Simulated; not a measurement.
# NaFePt2O8, a composed functional: a self-consistent calculation at fixed positions

Program: an electronic-structure code (development build), plane waves with its own PAW datasets. The cell is a known structure type with other elements put in, at an estimated volume. It was generated, and needn't be a real material.

## Input

Lengths are in Å, energies in eV and positions fractional. Keys for the starting density, mixing and convergence are left out.

```yaml
crystal:
  lattice:
    - [3.9296756, 2.5900241, 0.0]
    - [3.9296756, -2.5900241, 0.0]
    - [0.29171599, 0.0, -6.84577018]
  atoms:
    - { symbol: Na, position: [0.0, 0.0, 0.5] }
    - { symbol: Fe, position: [0.0, 0.0, 0.0] }
    - { symbol: Pt, position: [0.3652, 0.3652, 0.77589] }
    - { symbol: Pt, position: [0.6348, 0.6348, 0.22411] }
    - { symbol: O, position: [0.2362, 0.2362, 0.9565] }
    - { symbol: O, position: [0.7638, 0.7638, 0.0435] }
    - { symbol: O, position: [0.2862, 0.2862, 0.5754] }
    - { symbol: O, position: [0.7138, 0.7138, 0.4246] }
    - { symbol: O, position: [0.7285, 0.2359, 0.7952] }
    - { symbol: O, position: [0.7641, 0.2715, 0.2048] }
    - { symbol: O, position: [0.2715, 0.7641, 0.2048] }
    - { symbol: O, position: [0.2359, 0.7285, 0.7952] }
kpoints:
  mp_grid: { grid: [4, 4, 3], shift: [0.0, 0.0, 0.0] }
magnetization:
  spin_polarized: false
scf:
  occupations: { method: fermi_dirac }
  lower_state_search: "off"
hamiltonian:
  pseudopotentials: { kind: paw }
  xc:
    exchange: { pbe: { weight: 1.0, kappa: 1.3, mu: 0.168 } }
    correlation: lyp
basis:
  ecutwfc: 420
```

## Result

- Free energy: -35298.9740 eV per cell, -2941.5812 eV per atom (its zero depends on the PAW datasets)
- Energy extrapolated to zero smearing: -35298.8923 eV per cell
- Valence electrons: 109
- k-points at the start of the run: 17
- Spin: not polarised

Electrons near each atom are the smooth valence density's integral over a sphere (radii in Å: Na 1.40, Fe 1.40, Pt 1.40, O 0.95). The spheres may overlap, only waves up to 11 Å⁻¹ are summed, and the values aren't ionic charges.

| Atom | Electrons |
|---|---|
| Na 1 | 8.40 |
| Fe 2 | 17.00 |
| Pt 3 | 21.55 |
| Pt 4 | 21.55 |
| O 5 | 6.20 |
| O 6 | 6.20 |
| O 7 | 6.19 |
| O 8 | 6.19 |
| O 9 | 6.14 |
| O 10 | 6.14 |
| O 11 | 6.14 |
| O 12 | 6.14 |

Long-wave Fourier components of the smooth valence density, as its integral over the cell times exp(-iG·r), in electrons:

| h k l | d, Å | Re | Im |
|---|---|---|---|
| 0 0 1 | 6.846 | 18.9 | 0.00 |
| 0 1 0 | 4.324 | 1.18 | 0.00 |
| 1 0 0 | 4.324 | 1.18 | 0.00 |
| 1 1 0 | 3.926 | 17.6 | 0.00 |
| 0 1 1 | 3.695 | 30.7 | 0.00 |
| 1 0 1 | 3.695 | 30.7 | 0.00 |
| 0 1 -1 | 3.618 | -19.5 | 0.00 |
| 1 0 -1 | 3.618 | -19.5 | 0.00 |
| 1 1 1 | 3.470 | -20.0 | 0.00 |
| 0 0 2 | 3.423 | -5.24 | 0.00 |
| 1 1 -1 | 3.345 | 36.1 | 0.00 |
| 0 1 2 | 2.715 | 31.2 | 0.00 |
| 1 0 2 | 2.715 | 31.2 | 0.00 |
| 0 1 -2 | 2.654 | 26.3 | 0.00 |

This state isn't known to be the ground state.
